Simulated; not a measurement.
# NaLi5Sn4, a composed functional: a self-consistent calculation at fixed positions

Program: an electronic-structure code (development build), plane waves with its own PAW datasets. The cell is a crystal's, with a point defect. It was generated, and needn't be a real material.

## Input

Lengths are in Å, energies in eV and positions fractional. Keys for the starting density, mixing and convergence are left out.

```yaml
crystal:
  lattice:
    - [4.833315, 0.014424, -0.000441]
    - [-2.404166, 4.191627, -0.003404]
    - [-2.413484, 1.383006, 10.866017]
  atoms:
    - { symbol: Na, position: [0.472817, 0.475348, 0.49309] }
    - { symbol: Li, position: [0.605329, 0.410891, 0.765634] }
    - { symbol: Sn, position: [0.901591, 0.050981, 0.816963] }
    - { symbol: Sn, position: [0.765467, 0.230749, 0.308254] }
    - { symbol: Sn, position: [0.689921, 0.312512, 0.043191] }
    - { symbol: Li, position: [0.886307, 0.190278, 0.553133] }
    - { symbol: Sn, position: [0.244249, 0.816243, 0.667719] }
    - { symbol: Li, position: [0.046302, 0.922914, 0.181694] }
    - { symbol: Li, position: [0.337457, 0.684447, 0.933515] }
    - { symbol: Li, position: [0.13028, 0.851495, 0.421423] }
kpoints:
  mp_grid: { grid: [4, 4, 2], shift: [0.0, 0.0, 0.5] }
magnetization:
  spin_polarized: false
scf:
  occupations: { method: gaussian, width: 0.0147 }
  lower_state_search: "off"
hamiltonian:
  pseudopotentials: { kind: paw }
  xc: { exchange: r2scan, correlation: pbe }
basis:
  ecutwfc: 500
```

## Result

- Free energy: -26669.1540 eV per cell, -2666.9154 eV per atom (its zero depends on the PAW datasets)
- Energy extrapolated to zero smearing: -26669.1535 eV per cell
- Valence electrons: 80
- k-points at the start of the run: 16
- Spin: not polarised

Electrons near each atom are the smooth valence density's integral over a sphere (radii in Å: Na 1.40, Li 1.40, Sn 1.40). The spheres may overlap, only waves up to 11 Å⁻¹ are summed, and the values aren't ionic charges.

| Atom | Electrons |
|---|---|
| Na 1 | 8.32 |
| Li 2 | 2.72 |
| Sn 3 | 12.17 |
| Sn 4 | 12.21 |
| Sn 5 | 12.14 |
| Li 6 | 2.71 |
| Sn 7 | 12.29 |
| Li 8 | 2.46 |
| Li 9 | 2.59 |
| Li 10 | 2.71 |

Long-wave Fourier components of the smooth valence density, as the integral over the cell of the density times exp(-iG·r), in electrons:

| h k l | d, Å | Re | Im |
|---|---|---|---|
| 0 0 1 | 10.867 | -2.88 | 8.25 |
| 0 0 2 | 5.434 | -3.53 | 2.14 |
| 0 1 0 | 4.165 | 5.17 | -13.1 |
| 1 0 0 | 4.165 | 0.96 | 12.8 |
| 1 -1 -1 | 4.144 | 1.93 | -8.67 |
| 1 0 -1 | 4.068 | -9.79 | 8.31 |
| 0 1 1 | 4.064 | -11.5 | 0.65 |
| 1 -1 0 | 4.048 | -13.1 | -2.86 |
| 0 1 -1 | 3.735 | 16.6 | -15.2 |
| 1 0 1 | 3.732 | 15.6 | 15.7 |
| 1 -1 -2 | 3.717 | 19.0 | -13.7 |
| 0 0 3 | 3.622 | 5.23 | -6.26 |
| 1 0 -2 | 3.532 | -3.05 | -6.04 |
| 0 1 2 | 3.527 | -8.88 | 0.70 |

This state isn't known to be the ground state.
